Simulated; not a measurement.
# Cu2P2Na4, r2SCAN: a self-consistent calculation at fixed positions

Program: an electronic-structure code (development build), plane waves with its own PAW datasets. The cell matches entry 7221368 of the Crystallography Open Database, at 1.020 times its volume per atom.

## Input

Lengths are in Å, energies in eV and positions fractional. Keys for the starting density, mixing and convergence are left out.

```yaml
crystal:
  lattice:
    - [4.363886, 3.513255, 0.0]
    - [4.363886, -3.513255, 0.0]
    - [0.0, 0.0, -5.335316]
  atoms:
    - { symbol: Cu, position: [0.5, 0.5, 0.0] }
    - { symbol: Cu, position: [0.5, 0.5, 0.5] }
    - { symbol: P, position: [0.2405, 0.7595, 0.75] }
    - { symbol: P, position: [0.7595, 0.2405, 0.25] }
    - { symbol: Na, position: [0.6861, 0.9685, 0.75] }
    - { symbol: Na, position: [0.3139, 0.0315, 0.25] }
    - { symbol: Na, position: [0.9685, 0.6861, 0.25] }
    - { symbol: Na, position: [0.0315, 0.3139, 0.75] }
kpoints:
  mp_grid: { grid: [4, 4, 4], shift: [0.5, 0.5, 0.5] }
magnetization:
  spin_polarized: false
scf:
  occupations: { method: fermi_dirac, width: 0.0736 }
  lower_state_search: "off"
hamiltonian:
  pseudopotentials: { kind: paw }
  xc: r2scan
basis:
  ecutwfc: 500
```

## Result

- Free energy: -20738.9520 eV per cell, -2592.3690 eV per atom (its zero depends on the PAW datasets)
- Energy extrapolated to zero smearing: -20738.9520 eV per cell
- Valence electrons: 84
- k-points at the start of the run: 12
- Spin: not polarised

Electrons near each atom are the smooth valence density's integral over a sphere (radii in Å: Cu 1.40, P 1.39, Na 1.40). The spheres may overlap, only waves up to 11 Å⁻¹ are summed, and the values aren't ionic charges.

| Atom | Electrons |
|---|---|
| Cu 1 | 18.68 |
| Cu 2 | 18.68 |
| P 3 | 4.56 |
| P 4 | 4.56 |
| Na 5 | 8.26 |
| Na 6 | 8.26 |
| Na 7 | 8.26 |
| Na 8 | 8.26 |

Long-wave Fourier components of the smooth valence density, as its integral over the cell times exp(-iG·r), in electrons:

| h k l | d, Å | Re | Im |
|---|---|---|---|
| 0 1 0 | 5.473 | -24.9 | 0.00 |
| 1 0 0 | 5.473 | -24.9 | 0.00 |
| 1 1 0 | 4.364 | 22.7 | 0.00 |
| 0 1 1 | 3.821 | 4.89 | 0.00 |
| 0 1 -1 | 3.821 | -4.89 | 0.00 |
| 1 0 1 | 3.821 | -4.89 | 0.00 |
| 1 0 -1 | 3.821 | 4.89 | 0.00 |
| 1 -1 0 | 3.513 | 20.3 | 0.00 |
| 1 -1 1 | 2.934 | -25.4 | 0.00 |
| 1 -1 -1 | 2.934 | 25.4 | 0.00 |
| 0 2 0 | 2.737 | 28.1 | 0.00 |
| 2 0 0 | 2.737 | 28.1 | 0.00 |
| 1 2 0 | 2.688 | -43.4 | 0.00 |
| 2 1 0 | 2.688 | -43.4 | 0.00 |

This state isn't known to be the ground state.
